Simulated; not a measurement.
# CoZrSe6, a composed functional: a self-consistent calculation at fixed positions

Program: an electronic-structure code (development build), plane waves with its own PAW datasets. The cell is a known structure type with other elements put in, at an estimated volume. It was generated, and needn't be a real material.

## Input

Lengths are in Å, energies in eV and positions fractional. Keys for the starting density, mixing and convergence are left out.

```yaml
crystal:
  lattice:
    - [0.0, 5.084721, 5.084721]
    - [5.084721, 0.0, 5.084721]
    - [5.084721, 5.084721, 0.0]
  atoms:
    - { symbol: Co, position: [0.0, 0.0, 0.0] }
    - { symbol: Zr, position: [0.5, 0.5, 0.5] }
    - { symbol: Se, position: [0.748, 0.252, 0.252] }
    - { symbol: Se, position: [0.252, 0.748, 0.252] }
    - { symbol: Se, position: [0.252, 0.748, 0.748] }
    - { symbol: Se, position: [0.748, 0.252, 0.748] }
    - { symbol: Se, position: [0.252, 0.252, 0.748] }
    - { symbol: Se, position: [0.748, 0.748, 0.252] }
kpoints:
  mp_grid: { grid: [3, 3, 3], shift: [0.0, 0.0, 0.0] }
magnetization:
  spin_polarized: false
scf:
  occupations: { method: methfessel_paxton, width: 0.0315 }
  lower_state_search: "off"
hamiltonian:
  pseudopotentials: { kind: paw }
  xc: { exchange: { slater: 0.14, pbe: 0.86 }, correlation: lyp }
basis:
  ecutwfc: 420
```

## Result

- Free energy: -41983.6789 eV per cell, -5247.9599 eV per atom (its zero depends on the PAW datasets)
- Energy extrapolated to zero smearing: -41983.6775 eV per cell
- Valence electrons: 125
- k-points at the start of the run: 4
- Spin: not polarised

Electrons near each atom are the smooth valence density's integral over a sphere (radii in Å: Co 1.39, Zr 1.40, Se 1.40). The spheres may overlap, only waves up to 11 Å⁻¹ are summed, and the values aren't ionic charges.

| Atom | Electrons |
|---|---|
| Co 1 | 16.35 |
| Zr 2 | 10.34 |
| Se 3 | 14.82 |
| Se 4 | 14.82 |
| Se 5 | 14.82 |
| Se 6 | 14.82 |
| Se 7 | 14.82 |
| Se 8 | 14.82 |

Long-wave Fourier components of the smooth valence density, as its integral over the cell times exp(-iG·r), in electrons:

| h k l | d, Å | Re | Im |
|---|---|---|---|
| 0 0 1 | 5.871 | 4.74 | 0.00 |
| 0 1 0 | 5.871 | 4.74 | 0.00 |
| 1 0 0 | 5.871 | 4.74 | 0.00 |
| 1 1 1 | 5.871 | 4.74 | 0.00 |
| 0 1 1 | 5.085 | 51.3 | 0.00 |
| 1 0 1 | 5.085 | 51.3 | 0.00 |
| 1 1 0 | 5.085 | 51.3 | 0.00 |
| 0 1 -1 | 3.595 | -3.36 | 0.00 |
| 1 0 -1 | 3.595 | -3.36 | 0.00 |
| 1 1 2 | 3.595 | -3.36 | 0.00 |
| 1 2 1 | 3.595 | -3.36 | 0.00 |
| 1 -1 0 | 3.595 | -3.36 | 0.00 |
| 2 1 1 | 3.595 | -3.36 | 0.00 |
| 0 1 2 | 3.066 | 6.96 | 0.00 |

This state isn't known to be the ground state.
